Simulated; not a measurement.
# Sc2Si2Sm2, PBE: a self-consistent calculation at fixed positions

Program: an electronic-structure code (development build), plane waves with its own PAW datasets. The cell matches entry 1536911 of the Crystallography Open Database, at 1.044 times its volume per atom.

## Input

Lengths are in Å, energies in eV and positions fractional. Keys for the starting density, mixing and convergence are left out.

```yaml
crystal:
  lattice:
    - [0.0, 4.316173, 0.0]
    - [4.316173, 0.0, 0.0]
    - [2.158086, 2.158086, -7.89185]
  atoms:
    - { symbol: Sc, position: [0.5, 0.0, 0.0] }
    - { symbol: Sc, position: [0.0, 0.5, 0.0] }
    - { symbol: Si, position: [0.12, 0.12, 0.76] }
    - { symbol: Si, position: [0.88, 0.88, 0.24] }
    - { symbol: Sm, position: [0.3249, 0.3249, 0.3502] }
    - { symbol: Sm, position: [0.6751, 0.6751, 0.6498] }
kpoints:
  mp_grid: { grid: [4, 4, 3], shift: [0.5, 0.5, 0.5] }
magnetization:
  spin_polarized: false
scf:
  occupations: { method: fermi_dirac }
  lower_state_search: "off"
hamiltonian:
  pseudopotentials: { kind: paw }
  xc: pbe
basis:
  ecutwfc: 420
```

## Result

- Free energy: -22026.8899 eV per cell, -3671.1483 eV per atom (its zero depends on the PAW datasets)
- Energy extrapolated to zero smearing: -22026.0176 eV per cell
- Valence electrons: 62
- k-points at the start of the run: 16
- Spin: not polarised

Electrons near each atom are the smooth valence density's integral over a sphere (radii in Å: Sc 1.40, Si 1.40, Sm 1.40). The spheres may overlap, only waves up to 11 Å⁻¹ are summed, and the values aren't ionic charges.

| Atom | Electrons |
|---|---|
| Sc 1 | 9.57 |
| Sc 2 | 9.57 |
| Si 3 | 3.29 |
| Si 4 | 3.29 |
| Sm 5 | 13.65 |
| Sm 6 | 13.65 |

Long-wave Fourier components of the smooth valence density, as its integral over the cell times exp(-iG·r), in electrons:

| h k l | d, Å | Re | Im |
|---|---|---|---|
| 0 0 1 | 7.892 | 3.51 | 0.00 |
| 0 1 0 | 4.163 | -7.04 | 0.00 |
| 0 1 1 | 4.163 | -7.04 | 0.00 |
| 1 0 0 | 4.163 | -7.04 | 0.00 |
| 1 0 1 | 4.163 | -7.04 | 0.00 |
| 0 0 2 | 3.946 | 4.66 | 0.00 |
| 0 1 -1 | 3.337 | 16.9 | 0.00 |
| 1 0 -1 | 3.337 | 16.9 | 0.00 |
| 0 1 2 | 3.337 | 16.9 | 0.00 |
| 1 0 2 | 3.337 | 16.9 | 0.00 |
| 1 -1 0 | 3.052 | 7.19 | 0.00 |
| 1 1 1 | 3.052 | 7.19 | 0.00 |
| 1 1 0 | 2.846 | -21.5 | 0.00 |
| 1 1 2 | 2.846 | -21.5 | 0.00 |

This state isn't known to be the ground state.
